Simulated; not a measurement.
# Y3AuIn3Ge2, r2SCAN: a self-consistent calculation at fixed positions

Program: an electronic-structure code (development build), plane waves with its own PAW datasets. The cell is a known structure type with other elements put in, then strained and with its atoms displaced. It was generated, and needn't be a real material.

## Input

Lengths are in Å, energies in eV and positions fractional. Keys for the starting density, mixing and convergence are left out.

```yaml
crystal:
  lattice:
    - [7.957295, -0.061797, 0.062238]
    - [-4.032165, 6.118546, -0.281024]
    - [0.037613, -0.174395, 4.649177]
  atoms:
    - { symbol: "Y", position: [0.424603, 0.051392, 0.514804] }
    - { symbol: "Y", position: [0.553392, 0.567772, 0.546084] }
    - { symbol: "Y", position: [0.949823, 0.382486, 0.52721] }
    - { symbol: Au, position: [0.020208, 0.961782, 0.640308] }
    - { symbol: In, position: [0.769512, 0.009471, 0.988147] }
    - { symbol: In, position: [0.291764, 0.269336, 0.00673] }
    - { symbol: In, position: [0.970548, 0.745665, 0.965891] }
    - { symbol: Ge, position: [0.315413, 0.664827, 0.998674] }
    - { symbol: Ge, position: [0.613061, 0.258458, 0.937488] }
kpoints:
  mp_grid: { grid: [3, 3, 4], shift: [0.0, 0.5, 0.0] }
magnetization:
  spin_polarized: false
scf:
  occupations: { method: cold, width: 0.2939 }
  lower_state_search: "off"
hamiltonian:
  pseudopotentials: { kind: paw }
  xc: r2scan
basis:
  ecutwfc: 500
```

## Result

- Free energy: -50184.3832 eV per cell, -5576.0426 eV per atom (its zero depends on the PAW datasets)
- Energy extrapolated to zero smearing: -50184.3718 eV per cell
- Valence electrons: 119
- k-points at the start of the run: 19
- Spin: not polarised

Electrons near each atom are the smooth valence density's integral over a sphere (radii in Å: Y 1.40, Au 1.40, In 1.40, Ge 1.40). The spheres may overlap, only waves up to 11 Å⁻¹ are summed, and the values aren't ionic charges.

| Atom | Electrons |
|---|---|
| Y 1 | 9.04 |
| Y 2 | 8.80 |
| Y 3 | 8.75 |
| Au 4 | 18.31 |
| In 5 | 11.54 |
| In 6 | 11.67 |
| In 7 | 11.96 |
| Ge 8 | 12.81 |
| Ge 9 | 13.27 |

Long-wave Fourier components of the smooth valence density, as its integral over the cell times exp(-iG·r), in electrons:

| h k l | d, Å | Re | Im |
|---|---|---|---|
| 1 -1 0 | 6.704 | 8.85 | -9.36 |
| 1 0 0 | 6.608 | 3.64 | -1.51 |
| 0 1 0 | 6.074 | 12.6 | -3.50 |
| 0 0 1 | 4.638 | 20.4 | 23.2 |
| 2 -1 0 | 3.978 | 13.4 | -8.88 |
| 1 -1 1 | 3.917 | 2.53 | 12.7 |
| 1 0 -1 | 3.851 | -4.32 | -9.84 |
| 0 1 -1 | 3.833 | -2.30 | -8.53 |
| 1 0 1 | 3.743 | -11.0 | 6.60 |
| 1 -1 -1 | 3.718 | -13.8 | -3.13 |
| 1 -2 0 | 3.632 | 16.5 | -11.0 |
| 1 1 0 | 3.586 | 18.3 | 20.4 |
| 0 1 1 | 3.554 | -3.37 | 8.83 |
| 2 -2 0 | 3.352 | 4.91 | -9.68 |

This state isn't known to be the ground state.
